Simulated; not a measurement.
# AuCd, a composed functional: a self-consistent calculation at fixed positions

Program: an electronic-structure code (development build), plane waves with its own PAW datasets. The cell is a known structure type with other elements put in, then strained and with its atoms displaced. It was generated, and needn't be a real material.

## Input

Lengths are in Å, energies in eV and positions fractional. Keys for the starting density, mixing and convergence are left out.

```yaml
crystal:
  lattice:
    - [3.382112, -0.022527, 0.014516]
    - [-0.022527, 3.385188, 0.032023]
    - [0.014516, 0.032023, 3.384601]
  atoms:
    - { symbol: Au, position: [0.9649, 0.968103, 0.976543] }
    - { symbol: Cd, position: [0.432752, 0.515498, 0.46945] }
kpoints:
  mp_grid: { grid: [5, 5, 5], shift: [0.5, 0.0, 0.0] }
magnetization:
  spin_polarized: false
scf:
  occupations: { method: methfessel_paxton, width: 0.0455 }
  lower_state_search: "off"
hamiltonian:
  pseudopotentials: { kind: paw }
  xc: { exchange: r2scan, correlation: pbe }
basis:
  ecutwfc: 500
```

## Result

- Free energy: -21429.9591 eV per cell, -10714.9796 eV per atom (its zero depends on the PAW datasets)
- Energy extrapolated to zero smearing: -21429.9591 eV per cell
- Valence electrons: 39
- k-points at the start of the run: 63
- Spin: not polarised

Electrons near each atom are the smooth valence density's integral over a sphere (radii in Å: Au 1.40, Cd 1.40). The spheres may overlap, only waves up to 11 Å⁻¹ are summed, and the values aren't ionic charges.

| Atom | Electrons |
|---|---|
| Au 1 | 17.84 |
| Cd 2 | 18.75 |

Long-wave Fourier components of the smooth valence density, as its integral over the cell times exp(-iG·r), in electrons:

| h k l | d, Å | Re | Im |
|---|---|---|---|
| 0 1 0 | 3.385 | -1.74 | 4.01 |
| 0 0 1 | 3.384 | -1.42 | -0.87 |
| 1 0 0 | 3.382 | -0.60 | -3.12 |
| 0 1 1 | 2.416 | 20.0 | 4.25 |
| 1 -1 0 | 2.409 | 19.1 | 5.79 |
| 1 0 1 | 2.403 | 17.8 | 9.82 |
| 1 0 -1 | 2.382 | 20.0 | 3.22 |
| 1 1 0 | 2.376 | 18.9 | 7.29 |
| 0 1 -1 | 2.371 | 19.7 | -2.68 |
| 1 -1 -1 | 1.969 | -1.79 | -3.81 |
| 1 1 1 | 1.963 | -2.11 | -0.80 |
| 1 -1 1 | 1.956 | -0.12 | -4.77 |
| 1 1 -1 | 1.927 | -2.39 | 0.62 |
| 0 2 0 | 1.692 | 11.9 | 0.59 |

This state isn't known to be the ground state.
